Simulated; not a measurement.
# ZnPtF6, PBE: a self-consistent calculation at fixed positions

Program: an electronic-structure code (development build), plane waves with its own PAW datasets. The cell is a known structure type with other elements put in, then strained and with its atoms displaced. It was generated, and needn't be a real material.

## Input

Lengths are in Å, energies in eV and positions fractional. Keys for the starting density, mixing and convergence are left out.

```yaml
crystal:
  lattice:
    - [4.890337, -0.059256, -0.097024]
    - [-2.496486, 4.463128, -0.013026]
    - [-0.05769, -3.02297, 4.599911]
  atoms:
    - { symbol: Zn, position: [0.005818, 0.019602, 0.009328] }
    - { symbol: Pt, position: [0.498897, 0.007465, 0.500021] }
    - { symbol: F, position: [0.27739, 0.169553, 0.736134] }
    - { symbol: F, position: [0.563108, 0.836894, 0.738965] }
    - { symbol: F, position: [0.897168, 0.470753, 0.741929] }
    - { symbol: F, position: [0.730267, 0.8388, 0.265707] }
    - { symbol: F, position: [0.429855, 0.152543, 0.267081] }
    - { symbol: F, position: [0.116025, 0.561452, 0.27859] }
kpoints:
  mp_grid: { grid: [5, 5, 4], shift: [0.5, 0.5, 0.5] }
magnetization:
  spin_polarized: false
scf:
  occupations: { method: fermi_dirac }
  lower_state_search: "off"
hamiltonian:
  pseudopotentials: { kind: paw }
  xc: pbe
basis:
  ecutwfc: 420
```

## Result

- Free energy: -20688.2150 eV per cell, -2586.0269 eV per atom (its zero depends on the PAW datasets)
- Energy extrapolated to zero smearing: -20688.2150 eV per cell
- Valence electrons: 72
- k-points at the start of the run: 50
- Spin: not polarised

Electrons near each atom are the smooth valence density's integral over a sphere (radii in Å: Zn 1.40, Pt 1.40, F 0.96). The spheres may overlap, only waves up to 11 Å⁻¹ are summed, and the values aren't ionic charges.

| Atom | Electrons |
|---|---|
| Zn 1 | 10.97 |
| Pt 2 | 18.29 |
| F 3 | 6.76 |
| F 4 | 6.70 |
| F 5 | 6.77 |
| F 6 | 6.73 |
| F 7 | 6.77 |
| F 8 | 6.83 |

Long-wave Fourier components of the smooth valence density, as the integral over the cell of the density times exp(-iG·r), in electrons:

| h k l | d, Å | Re | Im |
|---|---|---|---|
| 0 0 1 | 4.555 | -7.79 | -0.41 |
| 0 1 -1 | 4.252 | -7.42 | 0.84 |
| 1 -1 0 | 4.148 | -7.43 | -0.51 |
| 1 0 0 | 3.990 | -7.05 | -0.99 |
| 1 0 -1 | 3.682 | 22.0 | 0.88 |
| 0 1 0 | 3.669 | 22.4 | -0.46 |
| 1 -1 1 | 3.619 | 22.1 | 1.18 |
| 0 1 -2 | 2.745 | 17.4 | -0.67 |
| 1 -1 -1 | 2.709 | 17.5 | 1.33 |
| 1 0 1 | 2.597 | 16.4 | -0.21 |
| 1 -2 1 | 2.556 | 2.78 | 2.21 |
| 1 1 -1 | 2.501 | 1.77 | -0.75 |
| 2 -1 0 | 2.443 | 2.15 | 0.95 |
| 1 0 -2 | 2.349 | 1.50 | 0.25 |

This state isn't known to be the ground state.
